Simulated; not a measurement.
# O4Zr2, r2SCAN50: a self-consistent calculation at fixed positions

Program: an electronic-structure code (development build), plane waves with its own PAW datasets. The cell is strained, with displaced atoms. It was generated, and needn't be a real material.

## Input

Lengths are in Å, energies in eV and positions fractional. Keys for the starting density, mixing and convergence are left out.

```yaml
crystal:
  lattice:
    - [3.58976562, 0.01313933, -0.02688467]
    - [0.01313933, 3.54178371, 0.00119407]
    - [-0.03878783, 0.00172274, 5.11428554]
  atoms:
    - { symbol: O, position: [0.00345483, 0.51100582, 0.04816318] }
    - { symbol: O, position: [0.99912955, 0.49875968, 0.55639438] }
    - { symbol: O, position: [0.50669963, 0.99159452, 0.44406603] }
    - { symbol: O, position: [0.49758915, 0.00918206, 0.95041061] }
    - { symbol: Zr, position: [0.99946923, 0.99982293, 0.999773] }
    - { symbol: Zr, position: [0.49775091, 0.50325414, 0.50518973] }
kpoints:
  mp_grid: { grid: [4, 4, 2], shift: [0, 0, 0] }
magnetization:
  spin_polarized: false
scf:
  occupations: { method: methfessel_paxton, width: 0.0142 }
hamiltonian:
  pseudopotentials: { kind: paw }
  xc: r2scan50
basis:
  ecutwfc: 500
```

## Result

The hybrid ran on the mesh above. Its free energy and density were then corrected to a 5×5×4 mesh, by adding the change that an r2SCAN run showed between the two meshes.

- Free energy: -10661.2258 eV per cell, -1776.8710 eV per atom (its zero depends on the PAW datasets)
- Valence electrons: 48
- k-points at the start of the run: 20
- Spin: not polarised

Electrons near each atom are the smooth valence density's integral over a sphere (radii in Å: O 0.95, Zr 1.40). The spheres may overlap, only waves up to 11 Å⁻¹ are summed, and the values aren't ionic charges.

| Atom | Electrons |
|---|---|
| O 1 | 6.16 |
| O 2 | 6.11 |
| O 3 | 6.14 |
| O 4 | 6.11 |
| Zr 5 | 12.00 |
| Zr 6 | 11.93 |

Long-wave Fourier components of the smooth valence density, as its integral over the cell times exp(-iG·r), in electrons:

| h k l | d, Å | Re | Im |
|---|---|---|---|
| 0 0 1 | 5.114 | 0.19 | 0.38 |
| 1 0 0 | 3.589 | 0.01 | -0.03 |
| 0 1 0 | 3.542 | 0.00 | 0.44 |
| 1 0 -1 | 2.959 | 11.5 | -0.47 |
| 1 0 1 | 2.917 | 11.4 | -0.05 |
| 0 1 1 | 2.913 | 11.6 | -0.82 |
| 0 1 -1 | 2.911 | 11.0 | 0.32 |
| 0 0 2 | 2.557 | 23.2 | -0.27 |
| 1 1 0 | 2.530 | -6.99 | 0.44 |
| 1 -1 0 | 2.512 | -6.96 | 0.08 |
| 1 1 -1 | 2.277 | -0.14 | 0.50 |
| 1 -1 -1 | 2.264 | -0.25 | -0.98 |
| 1 1 1 | 2.259 | -0.04 | 0.69 |
| 1 -1 1 | 2.245 | 0.03 | -0.78 |

This state isn't known to be the ground state.
